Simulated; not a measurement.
# B2O6Li2Cd2Be2K2F8Pb, a composed functional: a self-consistent calculation at fixed positions

Program: an electronic-structure code (development build), plane waves with its own PAW datasets. The cell is a stack of two films. It was generated, and needn't be a real material.

## Input

Lengths are in Å, energies in eV and positions fractional. Keys for the starting density, mixing and convergence are left out.

```yaml
crystal:
  lattice:
    - [5.131248, -0.072279, -0.017296]
    - [-2.364944, -5.099818, 0.058008]
    - [-0.038195, -0.113008, 11.251945]
  atoms:
    - { symbol: B, position: [0.52866, 0.14463, 0.180949] }
    - { symbol: B, position: [0.962449, 0.715516, 0.219249] }
    - { symbol: O, position: [0.277785, 0.158077, 0.146344] }
    - { symbol: O, position: [0.175764, 0.617142, 0.257619] }
    - { symbol: O, position: [0.636629, 0.15577, 0.285979] }
    - { symbol: O, position: [0.887575, 0.6766, 0.113993] }
    - { symbol: Li, position: [0.522788, 0.827094, 0.357609] }
    - { symbol: Li, position: [0.981937, 0.019205, 0.051954] }
    - { symbol: Cd, position: [0.401309, 0.604063, 0.100958] }
    - { symbol: Cd, position: [0.065869, 0.212992, 0.313452] }
    - { symbol: O, position: [0.819798, 0.750289, 0.333339] }
    - { symbol: O, position: [0.603114, 0.017217, 0.092445] }
    - { symbol: Be, position: [0.288945, 0.773902, 0.602921] }
    - { symbol: Be, position: [0.288843, 0.765201, 0.907335] }
    - { symbol: K, position: [0.595148, 0.445399, 0.813595] }
    - { symbol: K, position: [0.973399, 0.125457, 0.69469] }
    - { symbol: F, position: [0.280681, 0.743908, 0.487208] }
    - { symbol: F, position: [0.959101, 0.119549, 0.487491] }
    - { symbol: Pb, position: [0.65194, 0.451645, 0.481655] }
    - { symbol: F, position: [0.411026, 0.60658, 0.639886] }
    - { symbol: F, position: [0.99033, 0.624755, 0.637774] }
    - { symbol: F, position: [0.494661, 0.102489, 0.635074] }
    - { symbol: F, position: [0.116011, 0.921284, 0.857963] }
    - { symbol: F, position: [0.151192, 0.482568, 0.85661] }
    - { symbol: F, position: [0.637025, 0.960337, 0.861172] }
kpoints:
  mp_grid: { grid: [4, 4, 2], shift: [0.0, 0.0, 0.5] }
magnetization:
  spin_polarized: false
scf:
  occupations: { method: fermi_dirac }
  lower_state_search: "off"
hamiltonian:
  pseudopotentials: { kind: paw }
  xc: { exchange: rpbe, correlation: vwn5 }
basis:
  ecutwfc: 420
```

## Result

- Free energy: -42750.3155 eV per cell, -1710.0126 eV per atom (its zero depends on the PAW datasets)
- Energy extrapolated to zero smearing: -42750.3154 eV per cell
- Valence electrons: 180
- k-points at the start of the run: 16
- Spin: not polarised

Electrons near each atom are the smooth valence density's integral over a sphere (radii in Å: B 1.15, O 0.95, Li 1.40, Cd 1.40, Be 1.31, K 1.40, F 0.96, Pb 1.40). The spheres may overlap, only waves up to 11 Å⁻¹ are summed, and the values aren't ionic charges.

| Atom | Electrons |
|---|---|
| B 1 | 5.74 |
| B 2 | 5.15 |
| O 3 | 5.92 |
| O 4 | 5.88 |
| O 5 | 6.02 |
| O 6 | 6.02 |
| Li 7 | 4.37 |
| Li 8 | 3.83 |
| Cd 9 | 18.78 |
| Cd 10 | 18.93 |
| O 11 | 5.83 |
| O 12 | 5.90 |
| Be 13 | 8.31 |
| Be 14 | 3.72 |
| K 15 | 7.90 |
| K 16 | 7.98 |
| F 17 | 6.93 |
| F 18 | 6.76 |
| Pb 19 | 11.84 |
| F 20 | 6.90 |
| F 21 | 6.85 |
| F 22 | 6.78 |
| F 23 | 6.79 |
| F 24 | 6.77 |
| F 25 | 6.74 |

Long-wave Fourier components of the smooth valence density, as its integral over the cell times exp(-iG·r), in electrons:

| h k l | d, Å | Re | Im |
|---|---|---|---|
| 0 0 1 | 11.250 | -7.76 | -19.0 |
| 0 0 2 | 5.625 | -14.3 | -9.09 |
| 0 1 0 | 5.132 | -6.00 | 2.84 |
| 0 1 1 | 4.705 | -3.57 | 12.1 |
| 1 0 0 | 4.686 | 0.24 | -10.3 |
| 0 1 -1 | 4.634 | 6.42 | 12.8 |
| 1 -1 0 | 4.490 | 5.01 | 21.2 |
| 1 0 1 | 4.329 | -16.2 | -13.7 |
| 1 0 -1 | 4.322 | -8.21 | -3.58 |
| 1 -1 -1 | 4.193 | -8.80 | 15.2 |
| 1 -1 1 | 4.148 | 14.1 | -1.44 |
| 0 1 2 | 3.829 | 7.88 | 24.3 |
| 0 1 -2 | 3.754 | -19.7 | 3.94 |
| 0 0 3 | 3.750 | -10.7 | -3.82 |

This state isn't known to be the ground state.
